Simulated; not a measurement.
# Sr4Pd4In2, PBE: a self-consistent calculation at fixed positions

Program: an electronic-structure code (development build), plane waves with its own PAW datasets. The cell is disordered. It was generated, and needn't be a real material.

## Input

Lengths are in Å, energies in eV and positions fractional. Keys for the starting density, mixing and convergence are left out.

```yaml
crystal:
  lattice:
    - [7.03444, 1.080794, 0.386981]
    - [1.176073, 6.226487, -0.849803]
    - [0.17172, -1.504418, 6.452599]
  atoms:
    - { symbol: Sr, position: [0.041301, 0.920452, 0.753393] }
    - { symbol: Sr, position: [0.018957, 0.63004, 0.228956] }
    - { symbol: Sr, position: [0.063958, 0.351443, 0.583429] }
    - { symbol: Sr, position: [0.619058, 0.7791, 0.630136] }
    - { symbol: Pd, position: [0.739603, 0.136253, 0.503732] }
    - { symbol: Pd, position: [0.672922, 0.931948, 0.095737] }
    - { symbol: Pd, position: [0.437881, 0.612096, 0.239321] }
    - { symbol: Pd, position: [0.804466, 0.293908, 0.191107] }
    - { symbol: In, position: [0.279596, 0.992926, 0.124143] }
    - { symbol: In, position: [0.413032, 0.388965, 0.821586] }
kpoints:
  mp_grid: { grid: [3, 3, 3], shift: [0.5, 0.0, 0.5] }
magnetization:
  spin_polarized: false
scf:
  occupations: { method: fermi_dirac }
  lower_state_search: "off"
hamiltonian:
  pseudopotentials: { kind: paw }
  xc: pbe
basis:
  ecutwfc: 420
```

## Result

- Free energy: -53264.6777 eV per cell, -5326.4678 eV per atom (its zero depends on the PAW datasets)
- Energy extrapolated to zero smearing: -53264.5893 eV per cell
- Valence electrons: 138
- k-points at the start of the run: 14
- Spin: not polarised

Electrons near each atom are the smooth valence density's integral over a sphere (radii in Å: Sr 1.40, Pd 1.40, In 1.40). The spheres may overlap, only waves up to 11 Å⁻¹ are summed, and the values aren't ionic charges.

| Atom | Electrons |
|---|---|
| Sr 1 | 8.16 |
| Sr 2 | 8.17 |
| Sr 3 | 8.17 |
| Sr 4 | 8.13 |
| Pd 5 | 17.32 |
| Pd 6 | 17.23 |
| Pd 7 | 17.24 |
| Pd 8 | 17.26 |
| In 9 | 11.52 |
| In 10 | 11.50 |

Long-wave Fourier components of the smooth valence density, as its integral over the cell times exp(-iG·r), in electrons:

| h k l | d, Å | Re | Im |
|---|---|---|---|
| 1 0 0 | 6.644 | -12.7 | 22.3 |
| 0 0 1 | 6.123 | 5.89 | -28.0 |
| 0 1 0 | 5.598 | 9.30 | -6.31 |
| 1 1 0 | 5.328 | 18.7 | 5.78 |
| 0 1 -1 | 5.243 | -0.54 | 7.16 |
| 1 0 1 | 4.955 | 1.19 | -4.00 |
| 1 1 -1 | 4.551 | 8.60 | 8.07 |
| 1 0 -1 | 4.155 | -20.0 | -14.7 |
| 1 -1 1 | 3.785 | 16.0 | 14.7 |
| 1 -1 0 | 3.678 | -10.4 | 27.2 |
| 1 1 1 | 3.639 | -19.8 | -13.0 |
| 0 1 1 | 3.518 | 9.13 | 11.4 |
| 2 1 0 | 3.454 | -17.5 | -0.08 |
| 2 0 0 | 3.322 | -11.0 | 2.64 |

This state isn't known to be the ground state.
